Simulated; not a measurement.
# CsS2Cu3, PBE: a self-consistent calculation at fixed positions

Program: an electronic-structure code (development build), plane waves with its own PAW datasets. The cell is a known structure type with other elements put in, at an estimated volume. It was generated, and needn't be a real material.

## Input

Lengths are in Å, energies in eV and positions fractional. Keys for the starting density, mixing and convergence are left out.

```yaml
crystal:
  lattice:
    - [2.800854, 4.851218, 0.0]
    - [-2.800854, 4.851218, 0.0]
    - [0.0, 0.0, 5.80657]
  atoms:
    - { symbol: Cs, position: [0.0, 0.0, 0.5] }
    - { symbol: S, position: [0.3333, 0.3334, 0.19] }
    - { symbol: S, position: [0.6667, 0.6666, 0.81] }
    - { symbol: Cu, position: [0.5, 0.0, 0.0] }
    - { symbol: Cu, position: [0.5, 0.5, 0.0] }
    - { symbol: Cu, position: [0.0, 0.5, 0.0] }
kpoints:
  mp_grid: { grid: [4, 4, 3], shift: [0.0, 0.0, 0.5] }
magnetization:
  spin_polarized: false
scf:
  occupations: { method: cold, width: 0.1509 }
  lower_state_search: "off"
hamiltonian:
  pseudopotentials: { kind: paw }
  xc: pbe
basis:
  ecutwfc: 420
```

## Result

- Free energy: -27351.7427 eV per cell, -4558.6238 eV per atom (its zero depends on the PAW datasets)
- Energy extrapolated to zero smearing: -27351.7427 eV per cell
- Valence electrons: 78
- k-points at the start of the run: 17
- Spin: not polarised

Electrons near each atom are the smooth valence density's integral over a sphere (radii in Å: Cs 1.40, S 1.32, Cu 1.40). The spheres may overlap, only waves up to 11 Å⁻¹ are summed, and the values aren't ionic charges.

| Atom | Electrons |
|---|---|
| Cs 1 | 6.61 |
| S 2 | 6.27 |
| S 3 | 6.27 |
| Cu 4 | 19.28 |
| Cu 5 | 19.29 |
| Cu 6 | 19.29 |

Long-wave Fourier components of the smooth valence density, as its integral over the cell times exp(-iG·r), in electrons:

| h k l | d, Å | Re | Im |
|---|---|---|---|
| 0 0 1 | 5.807 | 49.7 | 0.00 |
| 0 1 0 | 4.851 | -15.8 | 0.00 |
| 1 0 0 | 4.851 | -15.8 | 0.00 |
| 1 1 0 | 4.851 | -15.8 | 0.00 |
| 0 1 1 | 3.723 | -27.1 | 0.00 |
| 0 1 -1 | 3.723 | -15.6 | 0.00 |
| 1 0 1 | 3.723 | -27.1 | 0.00 |
| 1 0 -1 | 3.723 | -15.6 | 0.00 |
| 1 1 1 | 3.723 | -15.6 | 0.00 |
| 1 1 -1 | 3.723 | -27.1 | 0.00 |
| 0 0 2 | 2.903 | 42.2 | 0.00 |
| 1 2 0 | 2.801 | -6.83 | 0.00 |
| 1 -1 0 | 2.801 | -6.83 | 0.00 |
| 2 1 0 | 2.801 | -6.83 | 0.00 |

This state isn't known to be the ground state.
